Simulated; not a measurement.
# AuSmSi, a composed functional: a self-consistent calculation at fixed positions

Program: an electronic-structure code (development build), plane waves with its own PAW datasets. The cell is a known structure type with other elements put in, at an estimated volume. It was generated, and needn't be a real material.

## Input

Lengths are in Å, energies in eV and positions fractional. Keys for the starting density, mixing and convergence are left out.

```yaml
crystal:
  lattice:
    - [4.18906417, 0.0, 0.0]
    - [-2.09453209, 3.62783846, 0.0]
    - [0.0, 0.0, 4.09466256]
  atoms:
    - { symbol: Au, position: [0.6667, 0.3333, 0.5] }
    - { symbol: Sm, position: [0.0, 0.0, 0.0], spin: 5.0 }
    - { symbol: Si, position: [0.3333, 0.6667, 0.5] }
kpoints:
  mp_grid: { grid: [3, 3, 3], shift: [0, 0, 0] }
magnetization:
  spin_polarized: true
scf:
  occupations: { method: fermi_dirac }
hamiltonian:
  pseudopotentials: { kind: paw }
  xc:
    exchange: pbe
    correlation: pbe
    exx: { coeff: 0.183, omega: 0.121 }
basis:
  ecutwfc: 420
```

## Result

The hybrid ran on the mesh above. Its free energy and density were then corrected to a 5×5×5 mesh, by adding the change that a PBE run showed between the two meshes.

- Free energy: -22035.5379 eV per cell, -7345.1793 eV per atom (its zero depends on the PAW datasets)
- Valence electrons: 39
- Spin: collinear
- Total spin moment of the cell: about 5.7 μB

Electrons near each atom are the smooth valence density's integral over a sphere (radii in Å: Au 1.40, Sm 1.40, Si 1.40). The spheres may overlap, only waves up to 11 Å⁻¹ are summed, and the values aren't ionic charges. The spin moments are the program's own, from other spheres that don't overlap.

| Atom | Electrons | Spin moment, μB |
|---|---|---|
| Au 1 | 18.20 | -0.02 |
| Sm 2 | 13.71 | 5.52 |
| Si 3 | 3.68 | -0.05 |

Long-wave Fourier components of the smooth valence density, as the integral over the cell of the density times exp(-iG·r), in electrons:

| h k l | d, Å | Re | Im |
|---|---|---|---|
| 0 0 1 | 4.095 | -5.46 | 0.00 |
| 0 1 0 | 3.628 | 2.60 | -10.2 |
| 1 0 0 | 3.628 | 2.61 | 10.2 |
| 1 -1 0 | 3.628 | 2.59 | -10.2 |
| 0 1 1 | 2.715 | 13.5 | 8.55 |
| 0 1 -1 | 2.715 | 13.5 | 8.55 |
| 1 0 1 | 2.715 | 13.5 | -8.55 |
| 1 0 -1 | 2.715 | 13.5 | -8.55 |
| 1 -1 1 | 2.715 | 13.5 | 8.55 |
| 1 -1 -1 | 2.715 | 13.5 | 8.55 |
| 1 1 0 | 2.095 | 13.2 | 0.00 |
| 1 -2 0 | 2.095 | 13.2 | -0.01 |
| 2 -1 0 | 2.095 | 13.2 | -0.01 |
| 0 0 2 | 2.047 | 12.6 | 0.01 |

This state isn't known to be the ground state. The atoms' spin moments are those before the correction to the finer mesh. A hybrid can settle in a wrong state on a partly filled d or f shell, so these values are doubtful.
